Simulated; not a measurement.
# ZrSi, PBE: a self-consistent calculation at fixed positions

Program: an electronic-structure code (development build), plane waves with its own PAW datasets. The cell is a known structure type with other elements put in, at an estimated volume. It was generated, and needn't be a real material.

## Input

Lengths are in Å, energies in eV and positions fractional. Keys for the starting density, mixing and convergence are left out.

```yaml
crystal:
  lattice:
    - [0.0, 2.594599, 2.594599]
    - [2.594599, 0.0, 2.594599]
    - [2.594599, 2.594599, 0.0]
  atoms:
    - { symbol: Zr, position: [0.5, 0.5, 0.5] }
    - { symbol: Si, position: [0.0, 0.0, 0.0] }
kpoints:
  mp_grid: { grid: [6, 6, 6], shift: [0.0, 0.0, 0.0] }
magnetization:
  spin_polarized: false
scf:
  occupations: { method: fermi_dirac }
  lower_state_search: "off"
hamiltonian:
  pseudopotentials: { kind: paw }
  xc: pbe
basis:
  ecutwfc: 420
```

## Result

- Free energy: -4820.8528 eV per cell, -2410.4264 eV per atom (its zero depends on the PAW datasets)
- Energy extrapolated to zero smearing: -4820.8457 eV per cell
- Valence electrons: 16
- k-points at the start of the run: 16
- Spin: not polarised

Electrons near each atom are the smooth valence density's integral over a sphere (radii in Å: Zr 1.40, Si 1.40). The spheres may overlap, only waves up to 11 Å⁻¹ are summed, and the values aren't ionic charges.

| Atom | Electrons |
|---|---|
| Zr 1 | 10.33 |
| Si 2 | 3.79 |

Long-wave Fourier components of the smooth valence density, as its integral over the cell times exp(-iG·r), in electrons:

| h k l | d, Å | Re | Im |
|---|---|---|---|
| 1 1 1 | 2.996 | -4.80 | 0.00 |
| 0 0 1 | 2.996 | -4.80 | 0.00 |
| 0 1 0 | 2.996 | -4.80 | 0.00 |
| 1 0 0 | 2.996 | -4.80 | 0.00 |
| 0 1 1 | 2.595 | 5.55 | 0.00 |
| 1 0 1 | 2.595 | 5.55 | 0.00 |
| 1 1 0 | 2.595 | 5.55 | 0.00 |
| 1 2 1 | 1.835 | 2.52 | 0.00 |
| 2 1 1 | 1.835 | 2.52 | 0.00 |
| 0 1 -1 | 1.835 | 2.52 | 0.00 |
| 1 0 -1 | 1.835 | 2.52 | 0.00 |
| 1 1 2 | 1.835 | 2.52 | 0.00 |
| 1 -1 0 | 1.835 | 2.52 | 0.00 |
| 0 1 2 | 1.565 | -1.89 | 0.00 |

This state isn't known to be the ground state.
